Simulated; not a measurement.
# Gd4P4Os4, PBE: a self-consistent calculation at fixed positions

Program: an electronic-structure code (development build), plane waves with its own PAW datasets. The cell is a known structure type with other elements put in, then strained and with its atoms displaced. It was generated, and needn't be a real material.

## Input

Lengths are in Å, energies in eV and positions fractional. Keys for the starting density, mixing and convergence are left out.

```yaml
crystal:
  lattice:
    - [6.843262, 0.000275, 0.000304]
    - [0.000147, 3.664881, 0.000645]
    - [0.000399, 0.00158, 8.974266]
  atoms:
    - { symbol: Gd, position: [0.21865, 0.241734, 0.340074] }
    - { symbol: Gd, position: [0.280785, 0.755241, 0.835742] }
    - { symbol: Gd, position: [0.73738, 0.241133, 0.152167] }
    - { symbol: Gd, position: [0.774783, 0.764468, 0.665207] }
    - { symbol: P, position: [0.102106, 0.262249, 0.041988] }
    - { symbol: P, position: [0.402736, 0.753514, 0.531944] }
    - { symbol: P, position: [0.580622, 0.280628, 0.466683] }
    - { symbol: P, position: [0.912756, 0.741239, 0.960642] }
    - { symbol: Os, position: [0.074878, 0.247405, 0.647716] }
    - { symbol: Os, position: [0.411375, 0.776895, 0.142293] }
    - { symbol: Os, position: [0.594945, 0.267804, 0.862054] }
    - { symbol: Os, position: [0.906426, 0.728567, 0.349949] }
kpoints:
  mp_grid: { grid: [3, 5, 2], shift: [0.0, 0.5, 0.0] }
magnetization:
  spin_polarized: false
scf:
  occupations: { method: fermi_dirac }
  lower_state_search: "off"
hamiltonian:
  pseudopotentials: { kind: paw }
  xc: pbe
basis:
  ecutwfc: 420
```

## Result

- Free energy: -85858.5023 eV per cell, -7154.8752 eV per atom (its zero depends on the PAW datasets)
- Energy extrapolated to zero smearing: -85857.3182 eV per cell
- Valence electrons: 156
- k-points at the start of the run: 16
- Spin: not polarised

Electrons near each atom are the smooth valence density's integral over a sphere (radii in Å: Gd 1.40, P 1.39, Os 1.40). The spheres may overlap, only waves up to 11 Å⁻¹ are summed, and the values aren't ionic charges.

| Atom | Electrons |
|---|---|
| Gd 1 | 16.21 |
| Gd 2 | 16.18 |
| Gd 3 | 16.24 |
| Gd 4 | 16.22 |
| P 5 | 4.66 |
| P 6 | 4.74 |
| P 7 | 4.69 |
| P 8 | 4.67 |
| Os 9 | 14.67 |
| Os 10 | 14.62 |
| Os 11 | 14.69 |
| Os 12 | 14.66 |

Long-wave Fourier components of the smooth valence density, as its integral over the cell times exp(-iG·r), in electrons:

| h k l | d, Å | Re | Im |
|---|---|---|---|
| 0 0 1 | 8.974 | 1.96 | 0.48 |
| 1 0 0 | 6.843 | 1.80 | 1.60 |
| 1 0 1 | 5.442 | -21.8 | 0.25 |
| 1 0 -1 | 5.441 | -19.9 | 2.17 |
| 0 0 2 | 4.487 | -24.4 | -0.46 |
| 1 0 2 | 3.753 | 16.6 | -1.08 |
| 1 0 -2 | 3.752 | -22.5 | 1.59 |
| 0 1 0 | 3.665 | 1.41 | -0.17 |
| 2 0 0 | 3.422 | -22.4 | 2.58 |
| 0 1 1 | 3.393 | -8.52 | -1.18 |
| 0 1 -1 | 3.392 | 10.2 | 0.15 |
| 1 1 0 | 3.231 | -0.44 | -4.12 |
| 1 -1 0 | 3.231 | -1.99 | 0.55 |
| 2 0 1 | 3.197 | 12.3 | 1.07 |

This state isn't known to be the ground state.
